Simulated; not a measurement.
# Li5O6Re, r2SCAN +U: a self-consistent calculation at fixed positions

Program: an electronic-structure code (development build), plane waves with its own PAW datasets. The cell matches entry 1535231 of the Crystallography Open Database, at 1.020 times its volume per atom.

## Input

Lengths are in Å, energies in eV and positions fractional. Keys for the starting density, mixing and convergence are left out.

```yaml
crystal:
  lattice:
    - [2.550298, 4.393916, 0.0]
    - [2.550298, -4.393916, 0.0]
    - [1.751125, 0.0, -4.749193]
  atoms:
    - { symbol: Li, position: [0.6686, 0.3314, 0.0] }
    - { symbol: Li, position: [0.3314, 0.6686, 0.0] }
    - { symbol: Li, position: [0.8238, 0.1762, 0.5] }
    - { symbol: Li, position: [0.1762, 0.8238, 0.5] }
    - { symbol: O, position: [0.6184, 0.9228, 0.2361] }
    - { symbol: O, position: [0.0772, 0.3816, 0.7639] }
    - { symbol: O, position: [0.3816, 0.0772, 0.7639] }
    - { symbol: O, position: [0.9228, 0.6184, 0.2361] }
    - { symbol: O, position: [0.7756, 0.7756, 0.7723] }
    - { symbol: O, position: [0.2244, 0.2244, 0.2277] }
    - { symbol: Li, position: [0.5, 0.5, 0.5] }
    - { symbol: Re, position: [0.0, 0.0, 0.0] }
kpoints:
  mp_grid: { grid: [4, 4, 4], shift: [0.0, 0.0, 0.0] }
magnetization:
  spin_polarized: false
scf:
  occupations: { method: methfessel_paxton, width: 0.0237 }
  lower_state_search: "off"
hamiltonian:
  pseudopotentials: { kind: paw }
  xc: r2scan
  hubbard:
    projectors: all-electron-ortho-atomic
    sites: [{ species: Re, l: d, u_eff: 3.39 }]
basis:
  ecutwfc: 500
```

## Result

- Free energy: -15323.8459 eV per cell, -1276.9872 eV per atom (its zero depends on the PAW datasets)
- Energy extrapolated to zero smearing: -15323.8459 eV per cell
- Valence electrons: 66
- k-points at the start of the run: 24
- Spin: not polarised

Electrons near each atom are the smooth valence density's integral over a sphere (radii in Å: Li 1.40, O 0.95, Re 1.40). The spheres may overlap, only waves up to 11 Å⁻¹ are summed, and the values aren't ionic charges.

| Atom | Electrons |
|---|---|
| Li 1 | 3.47 |
| Li 2 | 3.47 |
| Li 3 | 3.32 |
| Li 4 | 3.32 |
| O 5 | 5.78 |
| O 6 | 5.78 |
| O 7 | 5.78 |
| O 8 | 5.78 |
| O 9 | 5.77 |
| O 10 | 5.77 |
| Li 11 | 3.38 |
| Re 12 | 14.81 |

Eigenvalues of the Hubbard occupation matrices (for one spin):

- Re 12 5d: 0.44 0.45 0.45 0.46 0.46

Long-wave Fourier components of the smooth valence density, as its integral over the cell times exp(-iG·r), in electrons:

| h k l | d, Å | Re | Im |
|---|---|---|---|
| 0 0 1 | 4.749 | 12.2 | 0.00 |
| 1 -1 0 | 4.394 | 11.4 | 0.00 |
| 0 1 0 | 4.203 | 11.2 | 0.00 |
| 1 0 0 | 4.203 | 11.2 | 0.00 |
| 0 1 1 | 3.766 | 9.76 | 0.00 |
| 1 0 1 | 3.766 | 9.76 | 0.00 |
| 1 -1 1 | 3.225 | 7.55 | 0.00 |
| 1 -1 -1 | 3.225 | 7.55 | 0.00 |
| 0 1 -1 | 2.759 | 4.50 | 0.00 |
| 1 0 -1 | 2.759 | 4.50 | 0.00 |
| 1 1 1 | 2.515 | 3.90 | 0.00 |
| 1 -2 0 | 2.498 | 4.03 | 0.00 |
| 2 -1 0 | 2.498 | 4.03 | 0.00 |
| 0 1 2 | 2.404 | 1.36 | 0.00 |

This state isn't known to be the ground state.
